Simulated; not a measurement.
# RbNbO3, PBE: a self-consistent calculation at fixed positions

Program: an electronic-structure code (development build), plane waves with its own PAW datasets. The cell is strained, with displaced atoms. It was generated, and needn't be a real material.

## Input

Lengths are in Å, energies in eV and positions fractional. Keys for the starting density, mixing and convergence are left out.

```yaml
crystal:
  lattice:
    - [-4.099003, 0.001665, 0.000152]
    - [0.001102, -2.98834, 3.010269]
    - [-0.001325, 2.98724, 3.009177]
  atoms:
    - { symbol: Rb, position: [0.999499, 0.041691, 0.036163] }
    - { symbol: Nb, position: [0.532637, 0.525045, 0.529958] }
    - { symbol: O, position: [0.013005, 0.558144, 0.589008] }
    - { symbol: O, position: [0.482778, 0.122094, 0.578481] }
    - { symbol: O, position: [0.493443, 0.514508, 0.056079] }
kpoints:
  mp_grid: { grid: [5, 4, 4], shift: [0.5, 0.5, 0.5] }
magnetization:
  spin_polarized: false
scf:
  occupations: { method: fermi_dirac }
  lower_state_search: "off"
hamiltonian:
  pseudopotentials: { kind: paw }
  xc: pbe
basis:
  ecutwfc: 420
```

## Result

- Free energy: -9526.0926 eV per cell, -1905.2185 eV per atom (its zero depends on the PAW datasets)
- Energy extrapolated to zero smearing: -9526.0926 eV per cell
- Valence electrons: 40
- k-points at the start of the run: 40
- Spin: not polarised

Electrons near each atom are the smooth valence density's integral over a sphere (radii in Å: Rb 1.40, Nb 1.40, O 0.95). The spheres may overlap, only waves up to 11 Å⁻¹ are summed, and the values aren't ionic charges.

| Atom | Electrons |
|---|---|
| Rb 1 | 7.53 |
| Nb 2 | 12.00 |
| O 3 | 5.68 |
| O 4 | 5.79 |
| O 5 | 5.65 |

Long-wave Fourier components of the smooth valence density, as the integral over the cell of the density times exp(-iG·r), in electrons:

| h k l | d, Å | Re | Im |
|---|---|---|---|
| 0 1 0 | 4.242 | -9.51 | -1.49 |
| 0 0 1 | 4.240 | -7.01 | 3.76 |
| 1 0 0 | 4.099 | -7.83 | 0.58 |
| 0 1 1 | 3.010 | 7.26 | -1.51 |
| 0 1 -1 | 2.988 | 6.48 | 1.02 |
| 1 -1 0 | 2.948 | 7.75 | -3.42 |
| 1 0 1 | 2.948 | 6.24 | -1.01 |
| 1 1 0 | 2.947 | 6.95 | 1.15 |
| 1 0 -1 | 2.946 | 6.04 | -0.48 |
| 1 1 1 | 2.426 | 5.28 | -6.93 |
| 1 -1 -1 | 2.426 | 4.13 | 9.11 |
| 1 -1 1 | 2.415 | 8.82 | 0.91 |
| 1 1 -1 | 2.413 | 9.01 | 1.69 |
| 0 2 0 | 2.121 | 11.5 | -8.45 |

This state isn't known to be the ground state.
